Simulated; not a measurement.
# N8C4Hg4, a composed functional: a self-consistent calculation at fixed positions

Program: an electronic-structure code (development build), plane waves with its own PAW datasets. The cell is a known structure type with other elements put in, then strained and with its atoms displaced. It was generated, and needn't be a real material.

## Input

Lengths are in Å, energies in eV and positions fractional. Keys for the starting density, mixing and convergence are left out.

```yaml
crystal:
  lattice:
    - [5.428179, -0.013497, 0.00605]
    - [-0.028515, 11.172561, -0.050844]
    - [0.004213, -0.016759, 3.750312]
  atoms:
    - { symbol: "N", position: [0.432051, 0.145343, 0.481215] }
    - { symbol: "N", position: [0.571424, 0.857373, 0.975968] }
    - { symbol: "N", position: [0.074102, 0.643679, 0.964281] }
    - { symbol: "N", position: [0.928696, 0.35602, 0.477636] }
    - { symbol: C, position: [0.624533, 0.102563, 0.460349] }
    - { symbol: C, position: [0.376811, 0.899247, 0.961266] }
    - { symbol: C, position: [0.878588, 0.60237, 0.960296] }
    - { symbol: C, position: [0.120423, 0.399101, 0.462743] }
    - { symbol: Hg, position: [0.106983, 0.134384, 0.002712] }
    - { symbol: Hg, position: [0.89423, 0.865216, 0.500402] }
    - { symbol: Hg, position: [0.392822, 0.636035, 0.502605] }
    - { symbol: Hg, position: [0.604236, 0.364356, 0.999944] }
    - { symbol: "N", position: [0.830465, 0.057938, 0.449556] }
    - { symbol: "N", position: [0.176589, 0.941317, 0.946529] }
    - { symbol: "N", position: [0.675309, 0.557404, 0.951735] }
    - { symbol: "N", position: [0.326548, 0.44222, 0.449652] }
kpoints:
  mp_grid: { grid: [4, 2, 5], shift: [0.5, 0.5, 0.0] }
magnetization:
  spin_polarized: false
scf:
  occupations: { method: fermi_dirac }
  lower_state_search: "off"
hamiltonian:
  pseudopotentials: { kind: paw }
  xc:
    exchange: { pbe: { weight: 1.0, kappa: 0.74, mu: 0.2107 } }
    correlation: pbe
basis:
  ecutwfc: 420
```

## Result

- Free energy: -59241.2563 eV per cell, -3702.5785 eV per atom (its zero depends on the PAW datasets)
- Energy extrapolated to zero smearing: -59241.2083 eV per cell
- Valence electrons: 136
- k-points at the start of the run: 20
- Spin: not polarised

Electrons near each atom are the smooth valence density's integral over a sphere (radii in Å: N 1.02, C 1.06, Hg 1.40). The spheres may overlap, only waves up to 11 Å⁻¹ are summed, and the values aren't ionic charges.

| Atom | Electrons |
|---|---|
| N 1 | 5.37 |
| N 2 | 5.36 |
| N 3 | 5.37 |
| N 4 | 5.39 |
| C 5 | 5.53 |
| C 6 | 5.65 |
| C 7 | 5.58 |
| C 8 | 5.60 |
| Hg 9 | 18.41 |
| Hg 10 | 18.41 |
| Hg 11 | 18.40 |
| Hg 12 | 18.40 |
| N 13 | 5.30 |
| N 14 | 5.39 |
| N 15 | 5.33 |
| N 16 | 5.32 |

Long-wave Fourier components of the smooth valence density, as the integral over the cell of the density times exp(-iG·r), in electrons:

| h k l | d, Å | Re | Im |
|---|---|---|---|
| 0 1 0 | 11.172 | 0.20 | 0.01 |
| 0 2 0 | 5.586 | 4.28 | 0.05 |
| 1 0 0 | 5.428 | -0.02 | -0.36 |
| 1 -1 0 | 4.892 | 24.6 | -0.14 |
| 1 1 0 | 4.873 | 25.0 | 0.29 |
| 1 -2 0 | 3.903 | 27.0 | 0.21 |
| 1 2 0 | 3.883 | -26.0 | -0.21 |
| 0 0 1 | 3.750 | -0.07 | 0.54 |
| 0 3 0 | 3.724 | 0.28 | 0.05 |
| 0 1 -1 | 3.565 | 5.54 | -18.8 |
| 0 1 1 | 3.546 | -5.37 | -19.4 |
| 0 2 -1 | 3.127 | 0.11 | 0.08 |
| 0 2 1 | 3.101 | 0.44 | -0.04 |
| 1 0 1 | 3.089 | -0.13 | -0.29 |

This state isn't known to be the ground state.
